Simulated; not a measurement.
# SnCs2I6, PBE: a self-consistent calculation at fixed positions

Program: an electronic-structure code (development build), plane waves with its own PAW datasets. The cell is strained, with displaced atoms. It was generated, and needn't be a real material.

## Input

Lengths are in Å, energies in eV and positions fractional. Keys for the starting density, mixing and convergence are left out.

```yaml
crystal:
  lattice:
    - [-0.116191, 5.44603, 5.698861]
    - [5.853461, -0.092269, 5.674939]
    - [5.911231, 5.479878, -0.150039]
  atoms:
    - { symbol: Sn, position: [0.026662, 0.986204, 0.990649] }
    - { symbol: Cs, position: [0.250374, 0.26554, 0.244054] }
    - { symbol: Cs, position: [0.765012, 0.743723, 0.747973] }
    - { symbol: I, position: [0.754956, 0.238613, 0.264656] }
    - { symbol: I, position: [0.238253, 0.770232, 0.233762] }
    - { symbol: I, position: [0.234039, 0.769857, 0.753247] }
    - { symbol: I, position: [0.755411, 0.243531, 0.771428] }
    - { symbol: I, position: [0.237854, 0.244266, 0.758821] }
    - { symbol: I, position: [0.766471, 0.749079, 0.254192] }
kpoints:
  mp_grid: { grid: [3, 3, 3], shift: [0.5, 0.0, 0.0] }
magnetization:
  spin_polarized: false
scf:
  occupations: { method: methfessel_paxton, width: 0.0716 }
  lower_state_search: "off"
hamiltonian:
  pseudopotentials: { kind: paw }
  xc: pbe
basis:
  ecutwfc: 420
```

## Result

- Free energy: -62450.2910 eV per cell, -6938.9212 eV per atom (its zero depends on the PAW datasets)
- Energy extrapolated to zero smearing: -62450.2910 eV per cell
- Valence electrons: 134
- k-points at the start of the run: 14
- Spin: not polarised

Electrons near each atom are the smooth valence density's integral over a sphere (radii in Å: Sn 1.40, Cs 1.40, I 1.40). The spheres may overlap, only waves up to 11 Å⁻¹ are summed, and the values aren't ionic charges.

| Atom | Electrons |
|---|---|
| Sn 1 | 12.36 |
| Cs 2 | 6.68 |
| Cs 3 | 6.68 |
| I 4 | 15.11 |
| I 5 | 15.21 |
| I 6 | 15.16 |
| I 7 | 15.13 |
| I 8 | 15.15 |
| I 9 | 15.12 |

Long-wave Fourier components of the smooth valence density, as its integral over the cell times exp(-iG·r), in electrons:

| h k l | d, Å | Re | Im |
|---|---|---|---|
| 0 0 1 | 6.706 | 15.2 | 0.59 |
| 1 0 0 | 6.648 | 18.9 | -1.79 |
| 0 1 0 | 6.625 | 17.1 | 0.78 |
| 1 1 1 | 6.478 | 17.4 | -0.49 |
| 0 1 1 | 5.938 | 27.9 | 1.88 |
| 1 1 0 | 5.759 | 27.9 | -0.60 |
| 1 0 1 | 5.508 | 27.8 | -3.24 |
| 1 0 -1 | 4.197 | -5.94 | -5.13 |
| 1 2 1 | 4.074 | -5.72 | 0.00 |
| 1 -1 0 | 4.060 | -5.59 | -6.65 |
| 0 1 -1 | 4.026 | -5.50 | -0.38 |
| 1 1 2 | 4.017 | -5.26 | 2.25 |
| 2 1 1 | 3.936 | -5.41 | -1.48 |
| 1 -1 -1 | 3.577 | 7.53 | -3.11 |

This state isn't known to be the ground state.
